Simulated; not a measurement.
# HgCl, r2SCAN: a self-consistent calculation at fixed positions

Program: an electronic-structure code (development build), plane waves with its own PAW datasets. The cell is a known structure type with other elements put in, at an estimated volume. It was generated, and needn't be a real material.

## Input

Lengths are in Å, energies in eV and positions fractional. Keys for the starting density, mixing and convergence are left out.

```yaml
crystal:
  lattice:
    - [0.0, 2.93488, 2.93488]
    - [2.93488, 0.0, 2.93488]
    - [2.93488, 2.93488, 0.0]
  atoms:
    - { symbol: Hg, position: [0.0, 0.0, 0.0] }
    - { symbol: Cl, position: [0.5, 0.5, 0.5] }
kpoints:
  mp_grid: { grid: [5, 5, 5], shift: [0.0, 0.0, 0.0] }
magnetization:
  spin_polarized: false
scf:
  occupations: { method: fermi_dirac }
  lower_state_search: "off"
hamiltonian:
  pseudopotentials: { kind: paw }
  xc: r2scan
basis:
  ecutwfc: 500
```

## Result

- Free energy: -14911.9602 eV per cell, -7455.9801 eV per atom (its zero depends on the PAW datasets)
- Energy extrapolated to zero smearing: -14911.9333 eV per cell
- Valence electrons: 27
- k-points at the start of the run: 10
- Spin: not polarised

Electrons near each atom are the smooth valence density's integral over a sphere (radii in Å: Hg 1.40, Cl 1.28). The spheres may overlap, only waves up to 11 Å⁻¹ are summed, and the values aren't ionic charges.

| Atom | Electrons |
|---|---|
| Hg 1 | 18.42 |
| Cl 2 | 6.14 |

Long-wave Fourier components of the smooth valence density, as the integral over the cell of the density times exp(-iG·r), in electrons:

| h k l | d, Å | Re | Im |
|---|---|---|---|
| 0 0 1 | 3.389 | 9.65 | 0.00 |
| 0 1 0 | 3.389 | 9.65 | 0.00 |
| 1 0 0 | 3.389 | 9.65 | 0.00 |
| 1 1 1 | 3.389 | 9.65 | 0.00 |
| 0 1 1 | 2.935 | 15.7 | 0.00 |
| 1 0 1 | 2.935 | 15.7 | 0.00 |
| 1 1 0 | 2.935 | 15.7 | 0.00 |
| 0 1 -1 | 2.075 | 9.84 | 0.00 |
| 1 0 -1 | 2.075 | 9.84 | 0.00 |
| 1 1 2 | 2.075 | 9.84 | 0.00 |
| 1 2 1 | 2.075 | 9.84 | 0.00 |
| 1 -1 0 | 2.075 | 9.84 | 0.00 |
| 2 1 1 | 2.075 | 9.84 | 0.00 |
| 0 1 2 | 1.770 | 5.53 | 0.00 |

This state isn't known to be the ground state.
